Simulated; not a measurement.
# Co2O2Br2, HSE06: a self-consistent calculation at fixed positions

Program: an electronic-structure code (development build), plane waves with its own PAW datasets. The cell is a known structure type with other elements put in, at an estimated volume. It was generated, and needn't be a real material.

## Input

Lengths are in Å, energies in eV and positions fractional. Keys for the starting density, mixing and convergence are left out.

```yaml
crystal:
  lattice:
    - [3.667466, 0.0, 0.0]
    - [0.0, 3.37693501, 0.0]
    - [0.0, 0.0, 8.25978697]
  atoms:
    - { symbol: Co, position: [0.25, 0.75, 0.1108], spin: 3.0 }
    - { symbol: Co, position: [0.75, 0.25, 0.8892], spin: -3.0 }
    - { symbol: O, position: [0.25, 0.25, 0.945] }
    - { symbol: O, position: [0.75, 0.75, 0.055] }
    - { symbol: Br, position: [0.25, 0.25, 0.328] }
    - { symbol: Br, position: [0.75, 0.75, 0.672] }
kpoints:
  mp_grid: { grid: [5, 5, 2], shift: [0, 0, 0] }
magnetization:
  spin_polarized: true
scf:
  occupations: { method: cold, width: 0.0579 }
hamiltonian:
  pseudopotentials: { kind: paw }
  xc: hse06
basis:
  ecutwfc: 420
```

## Result

- Free energy: -16952.9541 eV per cell, -2825.4924 eV per atom (its zero depends on the PAW datasets)
- Energy extrapolated to zero smearing: -16952.9541 eV per cell
- Valence electrons: 60
- k-points at the start of the run: 18
- Spin: collinear
- Total spin moment of the cell: about 0.0 μB

Electrons near each atom are the smooth valence density's integral over a sphere (radii in Å: Co 1.39, O 0.95, Br 1.40). The spheres may overlap, only waves up to 11 Å⁻¹ are summed, and the values aren't ionic charges. The spin moments are the program's own, from other spheres that don't overlap.

| Atom | Electrons | Spin moment, μB |
|---|---|---|
| Co 1 | 16.69 | 2.96 |
| Co 2 | 16.69 | -2.96 |
| O 3 | 5.75 | -0.17 |
| O 4 | 5.75 | 0.17 |
| Br 5 | 6.15 | 0.23 |
| Br 6 | 6.15 | -0.23 |

Long-wave Fourier components of the smooth valence density, as its integral over the cell times exp(-iG·r), in electrons:

| h k l | d, Å | Re | Im |
|---|---|---|---|
| 0 0 1 | 8.260 | 29.7 | 0.00 |
| 0 0 2 | 4.130 | 7.94 | 0.00 |
| 1 0 1 | 3.352 | -19.4 | 0.00 |
| 1 0 -1 | 3.352 | 19.4 | 0.00 |
| 0 1 1 | 3.126 | 13.7 | 0.00 |
| 0 1 -1 | 3.126 | -13.7 | 0.00 |
| 0 0 3 | 2.753 | -2.58 | 0.00 |
| 1 0 2 | 2.742 | -13.9 | 0.00 |
| 1 0 -2 | 2.742 | 13.9 | 0.00 |
| 0 1 2 | 2.614 | 31.1 | 0.00 |
| 0 1 -2 | 2.614 | -31.1 | 0.00 |
| 1 1 0 | 2.484 | 10.7 | 0.00 |
| 1 -1 0 | 2.484 | -10.7 | 0.00 |
| 1 1 1 | 2.379 | 11.0 | 0.00 |

This state isn't known to be the ground state. A hybrid can settle in a wrong state on a partly filled d or f shell, so these values are doubtful.
